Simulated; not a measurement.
# Tl2Y4, a composed functional: a self-consistent calculation at fixed positions

Program: an electronic-structure code (development build), plane waves with its own PAW datasets. The cell is a known structure type with other elements put in, at an estimated volume. It was generated, and needn't be a real material.

## Input

Lengths are in Å, energies in eV and positions fractional. Keys for the starting density, mixing and convergence are left out.

```yaml
crystal:
  lattice:
    - [2.66063, 4.608345, 0.0]
    - [-2.66063, 4.608345, 0.0]
    - [0.0, 0.0, 6.638022]
  atoms:
    - { symbol: Tl, position: [0.3333, 0.3334, 0.25] }
    - { symbol: Tl, position: [0.6666, 0.6667, 0.75] }
    - { symbol: "Y", position: [0.3333, 0.3334, 0.75] }
    - { symbol: "Y", position: [0.6666, 0.6667, 0.25] }
    - { symbol: "Y", position: [0.0, 0.0, 0.0] }
    - { symbol: "Y", position: [0.0, 0.0, 0.5] }
kpoints:
  mp_grid: { grid: [2, 2, 2], shift: [0, 0, 0] }
magnetization:
  spin_polarized: false
scf:
  occupations: { method: fermi_dirac }
hamiltonian:
  pseudopotentials: { kind: paw }
  xc: { exchange: pbesol, correlation: pbesol, exx: { coeff: 0.075 } }
basis:
  ecutwfc: 420
```

## Result

The hybrid ran on the mesh above. Its free energy and density were then corrected to a 4×4×3 mesh, by adding the change that a PBEsol run showed between the two meshes.

- Free energy: -37819.8838 eV per cell, -6303.3140 eV per atom (its zero depends on the PAW datasets)
- Valence electrons: 70
- k-points at the start of the run: 6
- Spin: not polarised

Electrons near each atom are the smooth valence density's integral over a sphere (radii in Å: Tl 1.40, Y 1.40). The spheres may overlap, only waves up to 11 Å⁻¹ are summed, and the values aren't ionic charges.

| Atom | Electrons |
|---|---|
| Tl 1 | 11.48 |
| Tl 2 | 11.48 |
| Y 3 | 8.88 |
| Y 4 | 8.88 |
| Y 5 | 8.88 |
| Y 6 | 8.88 |

Long-wave Fourier components of the smooth valence density, as its integral over the cell times exp(-iG·r), in electrons:

| h k l | d, Å | Re | Im |
|---|---|---|---|
| 0 1 0 | 4.608 | -2.13 | 0.01 |
| 1 0 0 | 4.608 | -2.13 | -0.01 |
| 1 1 0 | 4.608 | -2.12 | 0.00 |
| 0 1 1 | 3.785 | -3.56 | 0.00 |
| 0 1 -1 | 3.785 | 3.56 | 0.00 |
| 1 0 1 | 3.785 | -3.56 | 0.00 |
| 1 0 -1 | 3.785 | 3.56 | 0.00 |
| 1 1 1 | 3.785 | 3.56 | 0.00 |
| 1 1 -1 | 3.785 | -3.56 | 0.00 |
| 0 0 2 | 3.319 | -15.5 | 0.00 |
| 0 1 2 | 2.693 | 19.6 | 0.00 |
| 0 1 -2 | 2.693 | 19.6 | 0.00 |
| 1 0 2 | 2.693 | 19.6 | 0.00 |
| 1 0 -2 | 2.693 | 19.6 | 0.00 |

This state isn't known to be the ground state.
